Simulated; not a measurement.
# As2Ag2K4, PBE: a self-consistent calculation at fixed positions

Program: an electronic-structure code (development build), plane waves with its own PAW datasets. The cell is a known structure type with other elements put in, then strained and with its atoms displaced. It was generated, and needn't be a real material.

## Input

Lengths are in Å, energies in eV and positions fractional. Keys for the starting density, mixing and convergence are left out.

```yaml
crystal:
  lattice:
    - [5.045971, 3.96682, 0.0138]
    - [5.010714, -3.921854, 0.009778]
    - [-0.01433, -0.003118, -6.076643]
  atoms:
    - { symbol: As, position: [0.244265, 0.754335, 0.752265] }
    - { symbol: As, position: [0.755846, 0.260725, 0.245621] }
    - { symbol: Ag, position: [0.492142, 0.496882, 4.4e-05] }
    - { symbol: Ag, position: [0.502346, 0.491923, 0.497294] }
    - { symbol: K, position: [0.697988, 0.959393, 0.748837] }
    - { symbol: K, position: [0.329323, 0.027871, 0.244407] }
    - { symbol: K, position: [0.965395, 0.697374, 0.258719] }
    - { symbol: K, position: [0.025793, 0.321909, 0.748033] }
kpoints:
  mp_grid: { grid: [3, 3, 3], shift: [0.5, 0.5, 0.5] }
magnetization:
  spin_polarized: false
scf:
  occupations: { method: fermi_dirac }
  lower_state_search: "off"
hamiltonian:
  pseudopotentials: { kind: paw }
  xc: pbe
basis:
  ecutwfc: 420
```

## Result

- Free energy: -31047.7027 eV per cell, -3880.9628 eV per atom (its zero depends on the PAW datasets)
- Energy extrapolated to zero smearing: -31047.7026 eV per cell
- Valence electrons: 104
- k-points at the start of the run: 14
- Spin: not polarised

Electrons near each atom are the smooth valence density's integral over a sphere (radii in Å: As 1.40, Ag 1.40, K 1.40). The spheres may overlap, only waves up to 11 Å⁻¹ are summed, and the values aren't ionic charges.

| Atom | Electrons |
|---|---|
| As 1 | 14.06 |
| As 2 | 14.12 |
| Ag 3 | 18.14 |
| Ag 4 | 18.12 |
| K 5 | 7.84 |
| K 6 | 7.84 |
| K 7 | 7.84 |
| K 8 | 7.84 |

Long-wave Fourier components of the smooth valence density, as the integral over the cell of the density times exp(-iG·r), in electrons:

| h k l | d, Å | Re | Im |
|---|---|---|---|
| 1 0 0 | 6.234 | -24.5 | 0.32 |
| 0 1 0 | 6.180 | -25.8 | -0.24 |
| 0 0 1 | 6.077 | 0.28 | -0.27 |
| 1 1 0 | 5.028 | 42.6 | 1.10 |
| 1 0 -1 | 4.359 | -15.8 | -2.50 |
| 1 0 1 | 4.343 | 14.8 | 0.21 |
| 0 1 -1 | 4.338 | 15.7 | -0.60 |
| 0 1 1 | 4.328 | -15.1 | 0.60 |
| 1 -1 0 | 3.944 | 0.97 | -1.57 |
| 1 1 -1 | 3.883 | 1.54 | 0.10 |
| 1 1 1 | 3.865 | -0.41 | -0.06 |
| 1 -1 -1 | 3.310 | 20.5 | 1.10 |
| 1 -1 1 | 3.307 | -21.3 | 1.46 |
| 2 0 0 | 3.117 | 8.03 | 2.66 |

This state isn't known to be the ground state.
